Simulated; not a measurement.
# O2N4H7C2, a composed functional: a self-consistent calculation at fixed positions

Program: an electronic-structure code (development build), plane waves with its own PAW datasets. The cell is a crystal's, with a point defect. It was generated, and needn't be a real material.

## Input

Lengths are in Å, energies in eV and positions fractional. Keys for the starting density, mixing and convergence are left out.

```yaml
crystal:
  lattice:
    - [5.615207, 0.00298, -0.019897]
    - [0.00298, 5.614246, 0.002753]
    - [-0.016715, 0.002313, 4.746251]
  atoms:
    - { symbol: O, position: [0.003828, 0.498645, 0.596591] }
    - { symbol: O, position: [0.501418, 0.006516, 0.402842] }
    - { symbol: "N", position: [0.148939, 0.648245, 0.177354] }
    - { symbol: "N", position: [0.646524, 0.852354, 0.820432] }
    - { symbol: "N", position: [0.853779, 0.355924, 0.185013] }
    - { symbol: "N", position: [0.358309, 0.142173, 0.826335] }
    - { symbol: H, position: [0.256084, 0.755356, 0.289045] }
    - { symbol: H, position: [0.755106, 0.743836, 0.714678] }
    - { symbol: H, position: [0.742813, 0.245842, 0.286181] }
    - { symbol: H, position: [0.245974, 0.254258, 0.715097] }
    - { symbol: H, position: [0.138593, 0.642015, 0.96294] }
    - { symbol: H, position: [0.642733, 0.85545, 0.031547] }
    - { symbol: H, position: [0.35565, 0.145345, 0.033876] }
    - { symbol: C, position: [0.998954, 0.503384, 0.323697] }
    - { symbol: C, position: [0.500795, 0.997872, 0.670903] }
kpoints:
  mp_grid: { grid: [3, 3, 4], shift: [0.5, 0.5, 0.5] }
magnetization:
  spin_polarized: false
scf:
  occupations: { method: fermi_dirac, width: 0.0597 }
  lower_state_search: "off"
hamiltonian:
  pseudopotentials: { kind: paw }
  xc: { exchange: r2scan, correlation: pbe }
total_charge: -2
basis:
  ecutwfc: 500
```

## Result

- Free energy: -3286.6590 eV per cell, -219.1106 eV per atom (its zero depends on the PAW datasets)
- Energy extrapolated to zero smearing: -3286.6414 eV per cell
- Valence electrons: 49
- k-points at the start of the run: 18
- Spin: not polarised

Electrons near each atom are the smooth valence density's integral over a sphere (radii in Å: O 0.95, N 1.02, H 0.66, C 1.06). The spheres may overlap, only waves up to 11 Å⁻¹ are summed, and the values aren't ionic charges.

| Atom | Electrons |
|---|---|
| O 1 | 6.00 |
| O 2 | 6.03 |
| N 3 | 5.69 |
| N 4 | 5.73 |
| N 5 | 5.48 |
| N 6 | 5.70 |
| H 7 | 0.99 |
| H 8 | 0.99 |
| H 9 | 1.00 |
| H 10 | 0.93 |
| H 11 | 0.95 |
| H 12 | 0.98 |
| H 13 | 1.02 |
| C 14 | 5.51 |
| C 15 | 5.61 |

Long-wave Fourier components of the smooth valence density, as its integral over the cell times exp(-iG·r), in electrons:

| h k l | d, Å | Re | Im |
|---|---|---|---|
| 1 0 0 | 5.615 | -0.53 | -0.45 |
| 0 1 0 | 5.614 | 0.41 | 0.44 |
| 0 0 1 | 4.746 | -2.49 | -0.28 |
| 1 1 0 | 3.972 | -22.6 | 0.73 |
| 1 -1 0 | 3.968 | -22.3 | -0.16 |
| 1 0 -1 | 3.638 | -0.57 | 6.49 |
| 0 1 1 | 3.626 | 0.03 | 7.69 |
| 0 1 -1 | 3.623 | 0.74 | -6.41 |
| 1 0 1 | 3.612 | -0.27 | -7.53 |
| 1 -1 -1 | 3.053 | 7.34 | -10.1 |
| 1 1 -1 | 3.053 | 6.31 | 10.3 |
| 1 1 1 | 3.040 | 6.12 | -9.65 |
| 1 -1 1 | 3.036 | 6.72 | 9.74 |
| 2 0 0 | 2.808 | 6.69 | -0.59 |

This state isn't known to be the ground state.
